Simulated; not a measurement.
# ScO2Cu, r2SCANh: a self-consistent calculation at fixed positions

Program: an electronic-structure code (development build), plane waves with its own PAW datasets. The cell is strained, with displaced atoms. It was generated, and needn't be a real material.

## Input

Lengths are in Å, energies in eV and positions fractional. Keys for the starting density, mixing and convergence are left out.

```yaml
crystal:
  lattice:
    - [1.621421, 2.812695, -0.004422]
    - [-1.628048, 2.816521, 0.002666]
    - [-1.638397, 0.938316, 5.766369]
  atoms:
    - { symbol: Sc, position: [0.530511, 0.9525, 0.517692] }
    - { symbol: O, position: [0.100975, 0.785805, 0.320449] }
    - { symbol: O, position: [0.904275, 0.210837, 0.688419] }
    - { symbol: Cu, position: [0.018708, 0.988799, 0.005219], spin: 1.0 }
kpoints:
  mp_grid: { grid: [4, 4, 2], shift: [0, 0, 0] }
magnetization:
  spin_polarized: true
scf:
  occupations: { method: fermi_dirac }
hamiltonian:
  pseudopotentials: { kind: paw }
  xc: r2scanh
basis:
  ecutwfc: 500
```

## Result

The hybrid ran on the mesh above. Its free energy and density were then corrected to a 6×7×3 mesh, by adding the change that an r2SCAN run showed between the two meshes.

- Free energy: -9912.6430 eV per cell, -2478.1608 eV per atom (its zero depends on the PAW datasets)
- Valence electrons: 42
- k-points at the start of the run: 20
- Spin: collinear, with every site's spin moment under 0.01 μB

Electrons near each atom are the smooth valence density's integral over a sphere (radii in Å: Sc 1.40, O 0.95, Cu 1.40). The spheres may overlap, only waves up to 11 Å⁻¹ are summed, and the values aren't ionic charges.

| Atom | Electrons |
|---|---|
| Sc 1 | 9.81 |
| O 2 | 5.78 |
| O 3 | 5.82 |
| Cu 4 | 19.06 |

Long-wave Fourier components of the smooth valence density, as its integral over the cell times exp(-iG·r), in electrons:

| h k l | d, Å | Re | Im |
|---|---|---|---|
| 0 0 1 | 5.763 | 3.96 | 0.52 |
| 0 0 2 | 2.881 | 14.3 | -1.94 |
| 0 1 1 | 2.782 | 15.2 | -0.68 |
| 1 1 0 | 2.778 | 14.7 | -1.33 |
| 1 0 0 | 2.773 | 15.2 | -0.63 |
| 1 0 -1 | 2.677 | 21.0 | -1.61 |
| 1 1 1 | 2.676 | 21.8 | -1.20 |
| 0 1 0 | 2.676 | 21.0 | 2.63 |
| 0 1 2 | 2.364 | 11.3 | 0.76 |
| 1 1 -1 | 2.359 | 10.9 | 0.74 |
| 1 0 1 | 2.352 | 11.0 | -3.12 |
| 1 0 -2 | 2.186 | 0.94 | -1.06 |
| 1 1 2 | 2.182 | 0.80 | -0.41 |
| 0 1 -1 | 2.180 | 1.24 | -0.81 |

This state isn't known to be the ground state.
